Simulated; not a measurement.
# CdSc, r2SCAN: a self-consistent calculation at fixed positions

Program: an electronic-structure code (development build), plane waves with its own PAW datasets. The cell is a known structure type with other elements put in, at an estimated volume. It was generated, and needn't be a real material.

## Input

Lengths are in Å, energies in eV and positions fractional. Keys for the starting density, mixing and convergence are left out.

```yaml
crystal:
  lattice:
    - [3.632954, 0.0, 0.0]
    - [0.0, 3.632954, 0.0]
    - [0.0, 0.0, 3.632954]
  atoms:
    - { symbol: Cd, position: [0.5, 0.5, 0.5] }
    - { symbol: Sc, position: [0.0, 0.0, 0.0] }
kpoints:
  mp_grid: { grid: [5, 5, 5], shift: [0.5, 0.5, 0.5] }
magnetization:
  spin_polarized: false
scf:
  occupations: { method: methfessel_paxton, width: 0.0318 }
  lower_state_search: "off"
hamiltonian:
  pseudopotentials: { kind: paw }
  xc: r2scan
basis:
  ecutwfc: 500
```

## Result

- Free energy: -10409.3583 eV per cell, -5204.6791 eV per atom (its zero depends on the PAW datasets)
- Energy extrapolated to zero smearing: -10409.3579 eV per cell
- Valence electrons: 31
- k-points at the start of the run: 10
- Spin: not polarised

Electrons near each atom are the smooth valence density's integral over a sphere (radii in Å: Cd 1.40, Sc 1.40). The spheres may overlap, only waves up to 11 Å⁻¹ are summed, and the values aren't ionic charges.

| Atom | Electrons |
|---|---|
| Cd 1 | 18.81 |
| Sc 2 | 9.29 |

Long-wave Fourier components of the smooth valence density, as its integral over the cell times exp(-iG·r), in electrons:

| h k l | d, Å | Re | Im |
|---|---|---|---|
| 0 0 1 | 3.633 | -7.92 | 0.00 |
| 0 1 0 | 3.633 | -7.92 | 0.00 |
| 1 0 0 | 3.633 | -7.92 | 0.00 |
| 0 1 1 | 2.569 | 17.3 | 0.00 |
| 0 1 -1 | 2.569 | 17.3 | 0.00 |
| 1 0 1 | 2.569 | 17.3 | 0.00 |
| 1 0 -1 | 2.569 | 17.3 | 0.00 |
| 1 1 0 | 2.569 | 17.3 | 0.00 |
| 1 -1 0 | 2.569 | 17.3 | 0.00 |
| 1 1 1 | 2.098 | -5.30 | 0.00 |
| 1 1 -1 | 2.098 | -5.30 | 0.00 |
| 1 -1 1 | 2.098 | -5.30 | 0.00 |
| 1 -1 -1 | 2.098 | -5.30 | 0.00 |
| 0 0 2 | 1.817 | 11.7 | 0.00 |

This state isn't known to be the ground state.
